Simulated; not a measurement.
# Cr4Si2O8, r2SCAN: a self-consistent calculation at fixed positions

Program: an electronic-structure code (development build), plane waves with its own PAW datasets. The cell is strained, with displaced atoms. It was generated, and needn't be a real material.

## Input

Lengths are in Å, energies in eV and positions fractional. Keys for the starting density, mixing and convergence are left out.

```yaml
crystal:
  lattice:
    - [-2.922035, -0.131328, 4.923347]
    - [2.726764, -0.013389, 4.807209]
    - [2.939897, 5.671391, -0.142358]
  atoms:
    - { symbol: Cr, position: [0.501687, 0.467472, 0.24992] }
    - { symbol: Cr, position: [0.801582, 0.749254, 0.259883] }
    - { symbol: Cr, position: [0.49632, 0.532252, 0.742936] }
    - { symbol: Cr, position: [0.195452, 0.259361, 0.743518] }
    - { symbol: Si, position: [0.133693, 0.11387, 0.267418] }
    - { symbol: Si, position: [0.857404, 0.883805, 0.746738] }
    - { symbol: O, position: [0.330114, 0.127312, 0.098087] }
    - { symbol: O, position: [0.137722, 0.311597, 0.412592] }
    - { symbol: O, position: [0.260021, 0.76517, 0.421321] }
    - { symbol: O, position: [0.759772, 0.281529, 0.097897] }
    - { symbol: O, position: [0.686323, 0.854398, 0.919199] }
    - { symbol: O, position: [0.868753, 0.687052, 0.623224] }
    - { symbol: O, position: [0.726402, 0.209494, 0.594599] }
    - { symbol: O, position: [0.213425, 0.756927, 0.895985] }
kpoints:
  mp_grid: { grid: [4, 4, 3], shift: [0.0, 0.0, 0.0] }
magnetization:
  spin_polarized: false
scf:
  occupations: { method: fermi_dirac }
  lower_state_search: "off"
hamiltonian:
  pseudopotentials: { kind: paw }
  xc: r2scan
basis:
  ecutwfc: 500
```

## Result

- Free energy: -19356.1625 eV per cell, -1382.5830 eV per atom (its zero depends on the PAW datasets)
- Energy extrapolated to zero smearing: -19355.8471 eV per cell
- Valence electrons: 112
- k-points at the start of the run: 26
- Spin: not polarised

Electrons near each atom are the smooth valence density's integral over a sphere (radii in Å: Cr 1.40, Si 1.40, O 0.95). The spheres may overlap, only waves up to 11 Å⁻¹ are summed, and the values aren't ionic charges.

| Atom | Electrons |
|---|---|
| Cr 1 | 13.41 |
| Cr 2 | 13.40 |
| Cr 3 | 13.57 |
| Cr 4 | 13.48 |
| Si 5 | 6.57 |
| Si 6 | 8.32 |
| O 7 | 5.75 |
| O 8 | 5.94 |
| O 9 | 5.91 |
| O 10 | 5.83 |
| O 11 | 5.81 |
| O 12 | 6.03 |
| O 13 | 5.97 |
| O 14 | 5.83 |

Long-wave Fourier components of the smooth valence density, as its integral over the cell times exp(-iG·r), in electrons:

| h k l | d, Å | Re | Im |
|---|---|---|---|
| 0 0 1 | 5.607 | -1.92 | 1.22 |
| 1 1 0 | 4.861 | 0.76 | 1.61 |
| 1 0 -1 | 4.628 | -17.1 | -0.11 |
| 1 0 0 | 4.458 | -9.85 | 0.26 |
| 0 1 1 | 4.444 | 11.4 | 0.36 |
| 0 1 0 | 4.379 | -16.0 | 0.70 |
| 1 1 -1 | 3.726 | -1.10 | -0.88 |
| 1 1 1 | 3.622 | 0.19 | -1.12 |
| 1 0 -2 | 3.061 | -2.72 | -3.34 |
| 0 1 2 | 2.978 | 3.73 | 0.45 |
| 0 1 -1 | 2.920 | 1.61 | 0.71 |
| 1 0 1 | 2.917 | 2.84 | 2.63 |
| 1 -1 -1 | 2.821 | 9.03 | -2.14 |
| 0 0 2 | 2.804 | -24.9 | -1.50 |

This state isn't known to be the ground state.
